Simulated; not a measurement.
# Pd2Tb2, PBE: a self-consistent calculation at fixed positions

Program: an electronic-structure code (development build), plane waves with its own PAW datasets. The cell is a known structure type with other elements put in, at an estimated volume. It was generated, and needn't be a real material.

## Input

Lengths are in Å, energies in eV and positions fractional. Keys for the starting density, mixing and convergence are left out.

```yaml
crystal:
  lattice:
    - [3.53733446, 3.53733446, 0.0]
    - [0.0, 3.53733446, 3.53733446]
    - [3.53733446, 0.0, 3.53733446]
  atoms:
    - { symbol: Pd, position: [0.0, 0.0, 0.0], spin: 1.0 }
    - { symbol: Pd, position: [0.5, 0.5, 0.5], spin: 1.0 }
    - { symbol: Tb, position: [0.25, 0.25, 0.25], spin: 6.0 }
    - { symbol: Tb, position: [0.75, 0.75, 0.75], spin: 6.0 }
kpoints:
  mp_grid: { grid: [5, 5, 5], shift: [0.0, 0.0, 0.0] }
magnetization:
  spin_polarized: true
scf:
  occupations: { method: methfessel_paxton, width: 0.0505 }
hamiltonian:
  pseudopotentials: { kind: paw }
  xc: pbe
basis:
  ecutwfc: 420
```

## Result

- Free energy: -33836.4186 eV per cell, -8459.1047 eV per atom (its zero depends on the PAW datasets)
- Energy extrapolated to zero smearing: -33836.4193 eV per cell
- Valence electrons: 74
- k-points at the start of the run: 63 (the crystal's symmetry wasn't imposed)
- Spin: collinear
- Total spin moment of the cell: about 11.8 μB

Electrons near each atom are the smooth valence density's integral over a sphere (radii in Å: Pd 1.40, Tb 1.40). The spheres may overlap, only waves up to 11 Å⁻¹ are summed, and the values aren't ionic charges. The spin moments are the program's own, from other spheres that don't overlap.

| Atom | Electrons | Spin moment, μB |
|---|---|---|
| Pd 1 | 17.27 | 0.00 |
| Pd 2 | 17.27 | 0.00 |
| Tb 3 | 16.75 | 5.82 |
| Tb 4 | 16.75 | 5.82 |

Long-wave Fourier components of the smooth valence density, as the integral over the cell of the density times exp(-iG·r), in electrons:

| h k l | d, Å | Re | Im |
|---|---|---|---|
| 0 1 1 | 3.537 | 0.40 | 0.00 |
| 1 0 1 | 3.537 | 0.40 | 0.00 |
| 1 1 0 | 3.537 | 0.40 | 0.00 |
| 0 1 -1 | 2.501 | 39.3 | 0.00 |
| 1 0 -1 | 2.501 | 39.3 | 0.00 |
| 1 1 2 | 2.501 | 39.3 | 0.00 |
| 1 2 1 | 2.501 | 39.3 | 0.00 |
| 1 -1 0 | 2.501 | 39.3 | 0.00 |
| 2 1 1 | 2.501 | 39.3 | 0.00 |
| 0 0 2 | 2.042 | -0.72 | 0.00 |
| 0 2 0 | 2.042 | -0.70 | 0.00 |
| 2 0 0 | 2.042 | -0.70 | 0.00 |
| 2 2 2 | 2.042 | -0.72 | 0.00 |
| 0 2 2 | 1.769 | 24.7 | 0.00 |

This state isn't known to be the ground state. An open f shell has many self-consistent states, and a run often ends in a higher one.
